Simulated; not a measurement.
# ScB2, a composed functional: a self-consistent calculation at fixed positions

Program: an electronic-structure code (development build), plane waves with its own PAW datasets. The cell is strained, with displaced atoms. It was generated, and needn't be a real material.

## Input

Lengths are in Å, energies in eV and positions fractional. Keys for the starting density, mixing and convergence are left out.

```yaml
crystal:
  lattice:
    - [1.631078, 2.733106, 0.019651]
    - [-1.596711, 2.713264, 0.03326]
    - [-0.015208, 0.034136, 3.535504]
  atoms:
    - { symbol: Sc, position: [0.01295, 0.98457, 0.996866] }
    - { symbol: B, position: [0.335374, 0.337865, 0.502696] }
    - { symbol: B, position: [0.661582, 0.668897, 0.497641] }
kpoints:
  mp_grid: { grid: [6, 6, 5], shift: [0.5, 0.0, 0.5] }
magnetization:
  spin_polarized: false
scf:
  occupations: { method: fermi_dirac }
  lower_state_search: "off"
hamiltonian:
  pseudopotentials: { kind: paw }
  xc:
    exchange: { pbe: { weight: 1.0, kappa: 0.603, mu: 0.2084 } }
    correlation: pbe
basis:
  ecutwfc: 420
```

## Result

- Free energy: -2442.6725 eV per cell, -814.2242 eV per atom (its zero depends on the PAW datasets)
- Energy extrapolated to zero smearing: -2442.6556 eV per cell
- Valence electrons: 17
- k-points at the start of the run: 90
- Spin: not polarised

Electrons near each atom are the smooth valence density's integral over a sphere (radii in Å: Sc 1.40, B 1.15). The spheres may overlap, only waves up to 11 Å⁻¹ are summed, and the values aren't ionic charges.

| Atom | Electrons |
|---|---|
| Sc 1 | 9.86 |
| B 2 | 3.11 |
| B 3 | 3.11 |

Long-wave Fourier components of the smooth valence density, as its integral over the cell times exp(-iG·r), in electrons:

| h k l | d, Å | Re | Im |
|---|---|---|---|
| 0 0 1 | 3.535 | 3.73 | 0.15 |
| 1 0 0 | 2.792 | 4.59 | -0.50 |
| 0 1 0 | 2.761 | 4.58 | 0.60 |
| 1 1 0 | 2.723 | 4.65 | 0.10 |
| 0 1 1 | 2.195 | 5.32 | 0.51 |
| 1 0 1 | 2.194 | 5.36 | -0.27 |
| 1 0 -1 | 2.188 | 5.28 | -0.45 |
| 1 1 1 | 2.178 | 5.19 | 0.15 |
| 0 1 -1 | 2.158 | 5.15 | 0.33 |
| 1 1 -1 | 2.137 | 5.07 | -0.02 |
| 0 0 2 | 1.768 | 3.85 | 0.13 |
| 1 -1 0 | 1.614 | 2.96 | -0.49 |
| 2 1 0 | 1.591 | 2.86 | -0.18 |
| 1 2 0 | 1.574 | 2.74 | 0.29 |

This state isn't known to be the ground state.
